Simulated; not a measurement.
# YP6LiCs2, PBE: a self-consistent calculation at fixed positions

Program: an electronic-structure code (development build), plane waves with its own PAW datasets. The cell is a known structure type with other elements put in, at an estimated volume. It was generated, and needn't be a real material.

## Input

Lengths are in Å, energies in eV and positions fractional. Keys for the starting density, mixing and convergence are left out.

```yaml
crystal:
  lattice:
    - [0.0, 4.833062, 4.833062]
    - [4.833062, 0.0, 4.833062]
    - [4.833062, 4.833062, 0.0]
  atoms:
    - { symbol: "Y", position: [0.0, 0.0, 0.0] }
    - { symbol: P, position: [0.74954, 0.25046, 0.25046] }
    - { symbol: P, position: [0.25046, 0.74954, 0.25046] }
    - { symbol: P, position: [0.25046, 0.74954, 0.74954] }
    - { symbol: P, position: [0.74954, 0.25046, 0.74954] }
    - { symbol: P, position: [0.25046, 0.25046, 0.74954] }
    - { symbol: P, position: [0.74954, 0.74954, 0.25046] }
    - { symbol: Li, position: [0.5, 0.5, 0.5] }
    - { symbol: Cs, position: [0.25, 0.25, 0.25] }
    - { symbol: Cs, position: [0.75, 0.75, 0.75] }
kpoints:
  mp_grid: { grid: [3, 3, 3], shift: [0.0, 0.0, 0.0] }
magnetization:
  spin_polarized: false
scf:
  occupations: { method: fermi_dirac, width: 0.0257 }
  lower_state_search: "off"
hamiltonian:
  pseudopotentials: { kind: paw }
  xc: pbe
basis:
  ecutwfc: 420
```

## Result

- Free energy: -19923.1377 eV per cell, -1992.3138 eV per atom (its zero depends on the PAW datasets)
- Energy extrapolated to zero smearing: -19923.1330 eV per cell
- Valence electrons: 62
- k-points at the start of the run: 4
- Spin: not polarised

Electrons near each atom are the smooth valence density's integral over a sphere (radii in Å: Y 1.40, P 1.39, Li 1.40, Cs 1.40). The spheres may overlap, only waves up to 11 Å⁻¹ are summed, and the values aren't ionic charges.

| Atom | Electrons |
|---|---|
| Y 1 | 9.83 |
| P 2 | 4.20 |
| P 3 | 4.20 |
| P 4 | 4.20 |
| P 5 | 4.20 |
| P 6 | 4.20 |
| P 7 | 4.20 |
| Li 8 | 3.38 |
| Cs 9 | 6.76 |
| Cs 10 | 6.76 |

Long-wave Fourier components of the smooth valence density, as its integral over the cell times exp(-iG·r), in electrons:

| h k l | d, Å | Re | Im |
|---|---|---|---|
| 0 0 1 | 5.581 | 6.10 | 0.00 |
| 0 1 0 | 5.581 | 6.10 | 0.00 |
| 1 0 0 | 5.581 | 6.10 | 0.00 |
| 1 1 1 | 5.581 | 6.10 | 0.00 |
| 0 1 1 | 4.833 | 5.77 | 0.00 |
| 1 0 1 | 4.833 | 5.77 | 0.00 |
| 1 1 0 | 4.833 | 5.77 | 0.00 |
| 0 1 -1 | 3.417 | 11.4 | 0.00 |
| 1 0 -1 | 3.417 | 11.4 | 0.00 |
| 1 1 2 | 3.417 | 11.4 | 0.00 |
| 1 -1 0 | 3.417 | 11.4 | 0.00 |
| 1 2 1 | 3.417 | 11.4 | 0.00 |
| 2 1 1 | 3.417 | 11.4 | 0.00 |
| 0 1 2 | 2.914 | 3.27 | 0.00 |

This state isn't known to be the ground state.
